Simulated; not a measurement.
# CuMgC2O6, r2SCAN: a self-consistent calculation at fixed positions

Program: an electronic-structure code (development build), plane waves with its own PAW datasets. The cell is a known structure type with other elements put in, at an estimated volume. It was generated, and needn't be a real material.

## Input

Lengths are in Å, energies in eV and positions fractional. Keys for the starting density, mixing and convergence are left out.

```yaml
crystal:
  lattice:
    - [2.27352329, 3.93785554, 0.0]
    - [-2.27352329, 3.93785554, 0.0]
    - [0.0, -2.62523703, 4.96269691]
  atoms:
    - { symbol: Cu, position: [0.0, 0.0, 0.0] }
    - { symbol: Mg, position: [0.5, 0.5, 0.5] }
    - { symbol: C, position: [0.2435, 0.2435, 0.7305] }
    - { symbol: C, position: [0.7565, 0.7565, 0.2695] }
    - { symbol: O, position: [0.7618, 0.7662, 0.8367] }
    - { symbol: O, position: [0.3087, 0.7618, 0.8367] }
    - { symbol: O, position: [0.7662, 0.3087, 0.8367] }
    - { symbol: O, position: [0.2382, 0.2338, 0.1633] }
    - { symbol: O, position: [0.6913, 0.2382, 0.1633] }
    - { symbol: O, position: [0.2338, 0.6913, 0.1633] }
kpoints:
  mp_grid: { grid: [5, 5, 4], shift: [0.0, 0.0, 0.0] }
magnetization:
  spin_polarized: false
scf:
  occupations: { method: fermi_dirac }
  lower_state_search: "off"
hamiltonian:
  pseudopotentials: { kind: paw }
  xc: r2scan
basis:
  ecutwfc: 500
```

## Result

- Free energy: -12439.2619 eV per cell, -1243.9262 eV per atom (its zero depends on the PAW datasets)
- Energy extrapolated to zero smearing: -12439.1801 eV per cell
- Valence electrons: 73
- k-points at the start of the run: 51
- Spin: not polarised

Electrons near each atom are the smooth valence density's integral over a sphere (radii in Å: Cu 1.40, Mg 1.40, C 1.06, O 0.95). The spheres may overlap, only waves up to 11 Å⁻¹ are summed, and the values aren't ionic charges.

| Atom | Electrons |
|---|---|
| Cu 1 | 24.10 |
| Mg 2 | 9.68 |
| C 3 | 2.83 |
| C 4 | 2.83 |
| O 5 | 5.68 |
| O 6 | 5.68 |
| O 7 | 5.68 |
| O 8 | 5.68 |
| O 9 | 5.68 |
| O 10 | 5.68 |

Long-wave Fourier components of the smooth valence density, as its integral over the cell times exp(-iG·r), in electrons:

| h k l | d, Å | Re | Im |
|---|---|---|---|
| 0 0 1 | 4.963 | 24.3 | 0.00 |
| 0 1 0 | 3.807 | 6.24 | 0.00 |
| 1 1 -1 | 3.807 | 6.24 | 0.00 |
| 1 0 0 | 3.807 | 6.24 | 0.00 |
| 1 1 0 | 3.481 | 25.7 | 0.00 |
| 0 1 -1 | 3.481 | 25.7 | 0.00 |
| 1 0 -1 | 3.481 | 25.7 | 0.00 |
| 0 1 1 | 2.705 | 15.5 | 0.00 |
| 1 0 1 | 2.705 | 15.5 | 0.00 |
| 1 1 -2 | 2.705 | 15.5 | 0.00 |
| 0 0 2 | 2.481 | 5.68 | 0.00 |
| 1 1 1 | 2.375 | 14.3 | 0.00 |
| 0 1 -2 | 2.375 | 14.3 | 0.00 |
| 1 0 -2 | 2.375 | 14.3 | 0.00 |

This state isn't known to be the ground state.
